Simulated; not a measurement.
# Ir4Se8, r2SCAN: a self-consistent calculation at fixed positions

Program: an electronic-structure code (development build), plane waves with its own PAW datasets. The cell is a known structure type with other elements put in, at an estimated volume. It was generated, and needn't be a real material.

## Input

Lengths are in Å, energies in eV and positions fractional. Keys for the starting density, mixing and convergence are left out.

```yaml
crystal:
  lattice:
    - [6.00770855, 0.0, 0.0]
    - [0.0, 6.00770855, 0.0]
    - [0.0, 0.0, 6.00770855]
  atoms:
    - { symbol: Ir, position: [0.0, 0.0, 0.0] }
    - { symbol: Ir, position: [0.5, 0.0, 0.5] }
    - { symbol: Ir, position: [0.5, 0.5, 0.0] }
    - { symbol: Ir, position: [0.0, 0.5, 0.5] }
    - { symbol: Se, position: [0.382, 0.382, 0.382] }
    - { symbol: Se, position: [0.118, 0.618, 0.882] }
    - { symbol: Se, position: [0.882, 0.118, 0.618] }
    - { symbol: Se, position: [0.618, 0.882, 0.118] }
    - { symbol: Se, position: [0.618, 0.618, 0.618] }
    - { symbol: Se, position: [0.882, 0.382, 0.118] }
    - { symbol: Se, position: [0.118, 0.882, 0.382] }
    - { symbol: Se, position: [0.382, 0.118, 0.882] }
kpoints:
  mp_grid: { grid: [3, 3, 3], shift: [0.0, 0.0, 0.0] }
magnetization:
  spin_polarized: false
scf:
  occupations: { method: fermi_dirac }
  lower_state_search: "off"
hamiltonian:
  pseudopotentials: { kind: paw }
  xc: r2scan
basis:
  ecutwfc: 500
```

## Result

- Free energy: -91622.9436 eV per cell, -7635.2453 eV per atom (its zero depends on the PAW datasets)
- Energy extrapolated to zero smearing: -91622.8332 eV per cell
- Valence electrons: 196
- k-points at the start of the run: 4
- Spin: not polarised

Electrons near each atom are the smooth valence density's integral over a sphere (radii in Å: Ir 1.40, Se 1.40). The spheres may overlap, only waves up to 11 Å⁻¹ are summed, and the values aren't ionic charges.

| Atom | Electrons |
|---|---|
| Ir 1 | 16.19 |
| Ir 2 | 16.19 |
| Ir 3 | 16.19 |
| Ir 4 | 16.19 |
| Se 5 | 15.28 |
| Se 6 | 15.28 |
| Se 7 | 15.28 |
| Se 8 | 15.28 |
| Se 9 | 15.28 |
| Se 10 | 15.28 |
| Se 11 | 15.28 |
| Se 12 | 15.28 |

Long-wave Fourier components of the smooth valence density, as its integral over the cell times exp(-iG·r), in electrons:

| h k l | d, Å | Re | Im |
|---|---|---|---|
| 1 1 1 | 3.469 | 7.50 | 0.00 |
| 1 1 -1 | 3.469 | 7.50 | 0.00 |
| 1 -1 1 | 3.469 | 7.50 | 0.00 |
| 1 -1 -1 | 3.469 | 7.50 | 0.00 |
| 0 0 2 | 3.004 | 47.5 | 0.00 |
| 0 2 0 | 3.004 | 47.5 | 0.00 |
| 2 0 0 | 3.004 | 47.5 | 0.00 |
| 0 2 1 | 2.687 | 54.0 | 0.00 |
| 0 2 -1 | 2.687 | -54.0 | 0.00 |
| 1 0 2 | 2.687 | 54.0 | 0.00 |
| 1 0 -2 | 2.687 | -54.0 | 0.00 |
| 2 1 0 | 2.687 | 54.0 | 0.00 |
| 2 -1 0 | 2.687 | -54.0 | 0.00 |
| 1 1 2 | 2.453 | -37.2 | 0.00 |

This state isn't known to be the ground state.
